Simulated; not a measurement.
# Ca2S2O8, a composed functional: a self-consistent calculation at fixed positions

Program: an electronic-structure code (development build), plane waves with its own PAW datasets. The cell is strained, with displaced atoms. It was generated, and needn't be a real material.

## Input

Lengths are in Å, energies in eV and positions fractional. Keys for the starting density, mixing and convergence are left out.

```yaml
crystal:
  lattice:
    - [-3.470644, 0.014667, 3.133082]
    - [0.068456, -6.886559, 0.043528]
    - [3.392349, -0.053877, 3.046055]
  atoms:
    - { symbol: Ca, position: [0.338237, 0.732949, 0.33695] }
    - { symbol: Ca, position: [0.648616, 0.255674, 0.654568] }
    - { symbol: S, position: [0.15346, 0.2526, 0.172762] }
    - { symbol: S, position: [0.847657, 0.751309, 0.844899] }
    - { symbol: O, position: [0.845627, 0.241789, 0.2111] }
    - { symbol: O, position: [0.199931, 0.251284, 0.849377] }
    - { symbol: O, position: [0.795886, 0.745739, 0.126786] }
    - { symbol: O, position: [0.144063, 0.743667, 0.804271] }
    - { symbol: O, position: [0.285046, 0.417332, 0.292489] }
    - { symbol: O, position: [0.28795, 0.087416, 0.301287] }
    - { symbol: O, position: [0.695179, 0.57982, 0.709166] }
    - { symbol: O, position: [0.692481, 0.914515, 0.705873] }
kpoints:
  mp_grid: { grid: [4, 3, 4], shift: [0.0, 0.0, 0.5] }
magnetization:
  spin_polarized: false
scf:
  occupations: { method: cold, width: 0.1293 }
  lower_state_search: "off"
hamiltonian:
  pseudopotentials: { kind: paw }
  xc: { exchange: { slater: 0.36, b88: 0.64 }, correlation: pbe }
basis:
  ecutwfc: 420
```

## Result

- Free energy: -9858.4210 eV per cell, -821.5351 eV per atom (its zero depends on the PAW datasets)
- Energy extrapolated to zero smearing: -9858.4210 eV per cell
- Valence electrons: 80
- k-points at the start of the run: 24
- Spin: not polarised

Electrons near each atom are the smooth valence density's integral over a sphere (radii in Å: Ca 1.40, S 1.32, O 0.95). The spheres may overlap, only waves up to 11 Å⁻¹ are summed, and the values aren't ionic charges.

| Atom | Electrons |
|---|---|
| Ca 1 | 8.50 |
| Ca 2 | 8.54 |
| S 3 | 11.12 |
| S 4 | 11.55 |
| O 5 | 5.97 |
| O 6 | 5.91 |
| O 7 | 6.20 |
| O 8 | 6.04 |
| O 9 | 6.13 |
| O 10 | 6.10 |
| O 11 | 5.98 |
| O 12 | 6.02 |

Long-wave Fourier components of the smooth valence density, as the integral over the cell of the density times exp(-iG·r), in electrons:

| h k l | d, Å | Re | Im |
|---|---|---|---|
| 0 1 0 | 6.885 | -1.57 | -0.25 |
| 1 0 0 | 4.650 | -0.56 | -0.42 |
| 0 0 1 | 4.533 | -0.09 | 0.14 |
| 1 -1 0 | 3.860 | 5.94 | 0.68 |
| 1 1 0 | 3.847 | -5.15 | 0.78 |
| 0 1 1 | 3.827 | -5.91 | 1.93 |
| 0 1 -1 | 3.747 | 6.00 | 1.71 |
| 0 2 0 | 3.442 | -27.5 | -1.80 |
| 1 0 -1 | 3.430 | 26.2 | 1.78 |
| 1 -1 -1 | 3.095 | -1.05 | -0.60 |
| 1 0 1 | 3.089 | -4.74 | -0.37 |
| 1 1 -1 | 3.046 | -0.94 | 1.32 |
| 1 1 1 | 2.832 | -14.4 | -0.64 |
| 1 -1 1 | 2.804 | 15.4 | 0.00 |

This state isn't known to be the ground state.
